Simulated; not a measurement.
# KF6HfCs2, r2SCAN: a self-consistent calculation at fixed positions

Program: an electronic-structure code (development build), plane waves with its own PAW datasets. The cell is a known structure type with other elements put in, at an estimated volume, with no exact symmetry. It was generated, and needn't be a real material.

## Input

Lengths are in Å, energies in eV and positions fractional. Keys for the starting density, mixing and convergence are left out.

```yaml
crystal:
  lattice:
    - [0.02445863, 5.06311297, 5.00956769]
    - [4.82626815, 0.05174832, 4.98227699]
    - [4.84847981, 5.05803393, 0.02953767]
  atoms:
    - { symbol: K, position: [0.472853, 0.552648, 0.479918] }
    - { symbol: F, position: [0.778223, 0.237419, 0.221734] }
    - { symbol: F, position: [0.218122, 0.805875, 0.217607] }
    - { symbol: F, position: [0.220754, 0.784702, 0.750569] }
    - { symbol: F, position: [0.758387, 0.246474, 0.792931] }
    - { symbol: F, position: [0.281394, 0.187566, 0.766011] }
    - { symbol: F, position: [0.788164, 0.754672, 0.256807] }
    - { symbol: Hf, position: [0.988455, 0.996459, 0.042842] }
    - { symbol: Cs, position: [0.274863, 0.232419, 0.245717] }
    - { symbol: Cs, position: [0.773303, 0.724932, 0.724506] }
kpoints:
  mp_grid: { grid: [3, 3, 3], shift: [0.0, 0.0, 0.5] }
magnetization:
  spin_polarized: false
scf:
  occupations: { method: fermi_dirac, width: 0.0193 }
  lower_state_search: "off"
hamiltonian:
  pseudopotentials: { kind: paw }
  xc: r2scan
basis:
  ecutwfc: 500
```

## Result

- Free energy: -33518.8071 eV per cell, -3351.8807 eV per atom (its zero depends on the PAW datasets)
- Energy extrapolated to zero smearing: -33518.7970 eV per cell
- Valence electrons: 95
- k-points at the start of the run: 14
- Spin: not polarised

Electrons near each atom are the smooth valence density's integral over a sphere (radii in Å: K 1.40, F 0.96, Hf 1.40, Cs 1.40). The spheres may overlap, only waves up to 11 Å⁻¹ are summed, and the values aren't ionic charges.

| Atom | Electrons |
|---|---|
| K 1 | 7.85 |
| F 2 | 6.73 |
| F 3 | 6.74 |
| F 4 | 6.69 |
| F 5 | 6.67 |
| F 6 | 6.67 |
| F 7 | 6.71 |
| Hf 8 | 23.81 |
| Cs 9 | 6.66 |
| Cs 10 | 6.67 |

Long-wave Fourier components of the smooth valence density, as its integral over the cell times exp(-iG·r), in electrons:

| h k l | d, Å | Re | Im |
|---|---|---|---|
| 1 1 1 | 5.750 | 21.9 | -4.04 |
| 1 0 0 | 5.711 | 19.5 | 0.45 |
| 0 0 1 | 5.705 | 18.2 | -6.72 |
| 0 1 0 | 5.671 | 22.5 | 2.73 |
| 1 0 1 | 5.034 | 29.8 | -4.62 |
| 1 1 0 | 4.981 | 30.3 | -0.44 |
| 0 1 1 | 4.825 | 29.6 | -10.5 |
| 2 1 1 | 3.561 | 22.0 | 2.92 |
| 0 1 -1 | 3.521 | 20.7 | -0.19 |
| 1 1 2 | 3.500 | 19.3 | -7.92 |
| 1 -1 0 | 3.467 | 19.8 | -6.57 |
| 1 2 1 | 3.466 | 20.3 | -6.93 |
| 1 0 -1 | 3.465 | 19.3 | 8.67 |
| 2 1 2 | 3.038 | 6.15 | -8.09 |

This state isn't known to be the ground state.
